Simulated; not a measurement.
# CAsOH5, PBE: a self-consistent calculation at fixed positions

Program: an electronic-structure code (development build), plane waves with its own PAW datasets. The system is an isolated atom, molecule or cluster in a periodic box.

## Input

Lengths are in Å, energies in eV and positions fractional. Keys for the starting density, mixing and convergence are left out.

```yaml
crystal:
  lattice:
    - [14.429939, 0.0, 0.0]
    - [0.0, 14.36787, 0.0]
    - [0.0, 0.0, 13.847429]
  atoms:
    - { symbol: C, position: [0.46582429, 0.569672835, 0.48912623] }
    - { symbol: As, position: [0.464239899, 0.430021825, 0.469315331] }
    - { symbol: O, position: [0.539611288, 0.582681888, 0.419604796] }
    - { symbol: H, position: [0.402666128, 0.595594375, 0.467147767] }
    - { symbol: H, position: [0.485564593, 0.576982359, 0.55477434] }
    - { symbol: H, position: [0.543260763, 0.404405625, 0.429717433] }
    - { symbol: H, position: [0.476510994, 0.408596777, 0.580395204] }
    - { symbol: H, position: [0.597333872, 0.578520235, 0.456794676] }
kpoints:
  mp_grid: { grid: [1, 1, 1], shift: [0.0, 0.0, 0.0] }
magnetization:
  spin_polarized: false
scf:
  occupations: { method: gaussian, width: 0.0762 }
  lower_state_search: "off"
hamiltonian:
  pseudopotentials: { kind: paw }
  xc: pbe
basis:
  ecutwfc: 420
```

## Result

- Free energy: -5751.0102 eV per cell, -718.8763 eV per atom (its zero depends on the PAW datasets)
- Energy extrapolated to zero smearing: -5751.0102 eV per cell
- Valence electrons: 30
- k-points at the start of the run: 1
- Spin: not polarised

Electrons near each atom are the smooth valence density's integral over a sphere (radii in Å: C 1.06, As 1.40, O 0.95, H 0.66). The spheres may overlap, only waves up to 11 Å⁻¹ are summed, and the values aren't ionic charges.

| Atom | Electrons |
|---|---|
| C 1 | 4.72 |
| As 2 | 14.62 |
| O 3 | 5.93 |
| H 4 | 0.95 |
| H 5 | 1.07 |
| H 6 | 0.87 |
| H 7 | 0.67 |
| H 8 | 1.02 |

Long-wave Fourier components of the smooth valence density, as its integral over the cell times exp(-iG·r), in electrons:

| h k l | d, Å | Re | Im |
|---|---|---|---|
| 1 0 0 | 14.430 | -28.4 | -2.70 |
| 0 1 0 | 14.368 | -26.1 | -1.36 |
| 0 0 1 | 13.847 | -28.0 | -6.12 |
| 1 1 0 | 10.181 | 23.0 | 3.80 |
| 1 -1 0 | 10.181 | 26.3 | 1.01 |
| 1 0 1 | 9.991 | 26.7 | 8.52 |
| 1 0 -1 | 9.991 | 26.2 | -2.99 |
| 0 1 1 | 9.970 | 24.8 | 6.82 |
| 0 1 -1 | 9.970 | 23.8 | -3.78 |
| 1 1 1 | 8.203 | -22.2 | -8.45 |
| 1 1 -1 | 8.203 | -20.9 | 0.44 |
| 1 -1 1 | 8.203 | -24.3 | -6.44 |
| 1 -1 -1 | 8.203 | -24.8 | 4.62 |
| 2 0 0 | 7.215 | 24.0 | 4.85 |

This state isn't known to be the ground state.
